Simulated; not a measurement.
# MnSbBa2O6, r2SCAN: a self-consistent calculation at fixed positions

Program: an electronic-structure code (development build), plane waves with its own PAW datasets. The cell is a known structure type with other elements put in, at an estimated volume. It was generated, and needn't be a real material.

## Input

Lengths are in Å, energies in eV and positions fractional. Keys for the starting density, mixing and convergence are left out.

```yaml
crystal:
  lattice:
    - [0.0, 4.02584468, 4.02584468]
    - [4.02584468, 0.0, 4.02584468]
    - [4.02584468, 4.02584468, 0.0]
  atoms:
    - { symbol: Mn, position: [0.0, 0.0, 0.0], spin: 4.0 }
    - { symbol: Sb, position: [0.5, 0.5, 0.5] }
    - { symbol: Ba, position: [0.25, 0.25, 0.25] }
    - { symbol: Ba, position: [0.75, 0.75, 0.75] }
    - { symbol: O, position: [0.745911126, 0.254088874, 0.254088874] }
    - { symbol: O, position: [0.254088874, 0.745911126, 0.745911126] }
    - { symbol: O, position: [0.254088874, 0.745911126, 0.254088874] }
    - { symbol: O, position: [0.745911126, 0.254088874, 0.745911126] }
    - { symbol: O, position: [0.254088874, 0.254088874, 0.745911126] }
    - { symbol: O, position: [0.745911126, 0.745911126, 0.254088874] }
kpoints:
  mp_grid: { grid: [4, 4, 4], shift: [0.0, 0.0, 0.0] }
magnetization:
  spin_polarized: true
scf:
  occupations: { method: fermi_dirac }
hamiltonian:
  pseudopotentials: { kind: paw }
  xc: r2scan
basis:
  ecutwfc: 500
```

## Result

- Free energy: -25752.3017 eV per cell, -2575.2302 eV per atom (its zero depends on the PAW datasets)
- Energy extrapolated to zero smearing: -25752.2791 eV per cell
- Valence electrons: 86
- k-points at the start of the run: 8
- Spin: collinear
- Total spin moment of the cell: about 4.0 μB

Electrons near each atom are the smooth valence density's integral over a sphere (radii in Å: Mn 1.40, Sb 1.40, Ba 1.40, O 0.95). The spheres may overlap, only waves up to 11 Å⁻¹ are summed, and the values aren't ionic charges. The spin moments are the program's own, from other spheres that don't overlap.

| Atom | Electrons | Spin moment, μB |
|---|---|---|
| Mn 1 | 14.57 | 3.45 |
| Sb 2 | 14.00 | 0.02 |
| Ba 3 | 7.42 | 0.00 |
| Ba 4 | 7.42 | 0.00 |
| O 5 | 5.77 | 0.01 |
| O 6 | 5.77 | 0.01 |
| O 7 | 5.77 | 0.01 |
| O 8 | 5.77 | 0.01 |
| O 9 | 5.77 | 0.01 |
| O 10 | 5.77 | 0.01 |

Long-wave Fourier components of the smooth valence density, as the integral over the cell of the density times exp(-iG·r), in electrons:

| h k l | d, Å | Re | Im |
|---|---|---|---|
| 0 0 1 | 4.649 | 0.17 | 0.00 |
| 0 1 0 | 4.649 | 0.17 | 0.00 |
| 1 0 0 | 4.649 | 0.17 | 0.00 |
| 1 1 1 | 4.649 | 0.17 | 0.00 |
| 0 1 1 | 4.026 | 22.1 | 0.00 |
| 1 0 1 | 4.026 | 22.1 | 0.00 |
| 1 1 0 | 4.026 | 22.1 | 0.00 |
| 1 2 1 | 2.847 | 15.6 | 0.00 |
| 2 1 1 | 2.847 | 15.6 | 0.00 |
| 0 1 -1 | 2.847 | 15.6 | 0.00 |
| 1 0 -1 | 2.847 | 15.6 | 0.00 |
| 1 1 2 | 2.847 | 15.6 | 0.00 |
| 1 -1 0 | 2.847 | 15.6 | 0.00 |
| 0 1 2 | 2.428 | 1.80 | 0.00 |

This state isn't known to be the ground state.
